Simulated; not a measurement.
# BeCo, PBE: a self-consistent calculation at fixed positions

Program: an electronic-structure code (development build), plane waves with its own PAW datasets. The cell matches entry 9008806 of the Crystallography Open Database, at 1.037 times its volume per atom.

## Input

Lengths are in Å, energies in eV and positions fractional. Keys for the starting density, mixing and convergence are left out.

```yaml
crystal:
  lattice:
    - [2.637528, 0.0, 0.0]
    - [0.0, 2.637528, 0.0]
    - [0.0, 0.0, 2.637528]
  atoms:
    - { symbol: Be, position: [0.0, 0.0, 0.0] }
    - { symbol: Co, position: [0.5, 0.5, 0.5] }
kpoints:
  mp_grid: { grid: [7, 7, 7], shift: [0.5, 0.5, 0.5] }
magnetization:
  spin_polarized: false
scf:
  occupations: { method: fermi_dirac }
  lower_state_search: "off"
hamiltonian:
  pseudopotentials: { kind: paw }
  xc: pbe
basis:
  ecutwfc: 420
```

## Result

- Free energy: -5219.4969 eV per cell, -2609.7484 eV per atom (its zero depends on the PAW datasets)
- Energy extrapolated to zero smearing: -5219.4507 eV per cell
- Valence electrons: 19
- k-points at the start of the run: 20
- Spin: not polarised

Electrons near each atom are the smooth valence density's integral over a sphere (radii in Å: Be 1.31, Co 1.39). The spheres may overlap, only waves up to 11 Å⁻¹ are summed, and the values aren't ionic charges.

| Atom | Electrons |
|---|---|
| Be 1 | 2.42 |
| Co 2 | 17.16 |

Long-wave Fourier components of the smooth valence density, as its integral over the cell times exp(-iG·r), in electrons:

| h k l | d, Å | Re | Im |
|---|---|---|---|
| 0 0 1 | 2.638 | -11.3 | 0.00 |
| 0 1 0 | 2.638 | -11.3 | 0.00 |
| 1 0 0 | 2.638 | -11.3 | 0.00 |
| 0 1 1 | 1.865 | 8.94 | 0.00 |
| 0 1 -1 | 1.865 | 8.94 | 0.00 |
| 1 0 1 | 1.865 | 8.94 | 0.00 |
| 1 0 -1 | 1.865 | 8.94 | 0.00 |
| 1 1 0 | 1.865 | 8.94 | 0.00 |
| 1 -1 0 | 1.865 | 8.94 | 0.00 |
| 1 1 1 | 1.523 | -7.28 | 0.00 |
| 1 1 -1 | 1.523 | -7.28 | 0.00 |
| 1 -1 1 | 1.523 | -7.28 | 0.00 |
| 1 -1 -1 | 1.523 | -7.28 | 0.00 |
| 0 0 2 | 1.319 | 5.85 | 0.00 |

This state isn't known to be the ground state.
